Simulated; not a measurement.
# Si4Pt4Lu2, r2SCAN: a self-consistent calculation at fixed positions

Program: an electronic-structure code (development build), plane waves with its own PAW datasets. The cell is a crystal's, with a point defect. It was generated, and needn't be a real material.

## Input

Lengths are in Å, energies in eV and positions fractional. Keys for the starting density, mixing and convergence are left out.

```yaml
crystal:
  lattice:
    - [-1.82955, 6.367133, 4.870884]
    - [3.956087, 0.026282, 0.089883]
    - [1.882115, 2.169739, -4.90777]
  atoms:
    - { symbol: Si, position: [0.180084, 0.367696, 0.445644] }
    - { symbol: Si, position: [0.685697, 0.371969, 0.93414] }
    - { symbol: Pt, position: [0.31721, 0.625978, 0.055166] }
    - { symbol: Si, position: [0.815969, 0.631558, 0.550864] }
    - { symbol: Lu, position: [0.996199, 0.00194, 0.998882] }
    - { symbol: Lu, position: [0.498687, 0.003981, 0.499225] }
    - { symbol: Pt, position: [0.370379, 0.243937, 0.867523] }
    - { symbol: Si, position: [0.879681, 0.254458, 0.378558] }
    - { symbol: Pt, position: [0.126834, 0.741686, 0.623364] }
    - { symbol: Pt, position: [0.622527, 0.753145, 0.122294] }
kpoints:
  mp_grid: { grid: [3, 5, 4], shift: [0.0, 0.0, 0.0] }
magnetization:
  spin_polarized: false
scf:
  occupations: { method: fermi_dirac }
  lower_state_search: "off"
hamiltonian:
  pseudopotentials: { kind: paw }
  xc: r2scan
basis:
  ecutwfc: 500
```

## Result

- Free energy: -82194.6423 eV per cell, -8219.4642 eV per atom (its zero depends on the PAW datasets)
- Energy extrapolated to zero smearing: -82194.5713 eV per cell
- Valence electrons: 138
- k-points at the start of the run: 31
- Spin: not polarised

Electrons near each atom are the smooth valence density's integral over a sphere (radii in Å: Si 1.40, Pt 1.40, Lu 1.40). The spheres may overlap, only waves up to 11 Å⁻¹ are summed, and the values aren't ionic charges.

| Atom | Electrons |
|---|---|
| Si 1 | 4.12 |
| Si 2 | 3.89 |
| Pt 3 | 17.79 |
| Si 4 | 3.86 |
| Lu 5 | 22.76 |
| Lu 6 | 22.76 |
| Pt 7 | 17.64 |
| Si 8 | 3.72 |
| Pt 9 | 17.55 |
| Pt 10 | 17.50 |

Long-wave Fourier components of the smooth valence density, as its integral over the cell times exp(-iG·r), in electrons:

| h k l | d, Å | Re | Im |
|---|---|---|---|
| 1 0 0 | 7.810 | -14.7 | -21.9 |
| 0 0 1 | 5.238 | 20.0 | 5.29 |
| 1 0 -1 | 4.940 | -6.00 | -11.2 |
| 1 0 1 | 3.931 | 26.3 | 4.03 |
| 2 0 0 | 3.905 | 25.8 | -1.69 |
| 0 1 0 | 3.728 | 25.6 | 18.3 |
| 1 -1 -1 | 3.615 | 26.0 | 20.5 |
| 2 0 -1 | 3.573 | -1.78 | 14.1 |
| 1 -1 0 | 3.540 | 2.89 | 3.33 |
| 0 1 1 | 3.523 | 4.60 | 2.69 |
| 1 1 0 | 3.213 | 1.31 | 11.1 |
| 2 -1 -1 | 3.081 | 3.54 | 9.36 |
| 1 1 1 | 2.919 | 14.5 | -1.50 |
| 2 -1 0 | 2.881 | 14.2 | 1.30 |

This state isn't known to be the ground state.
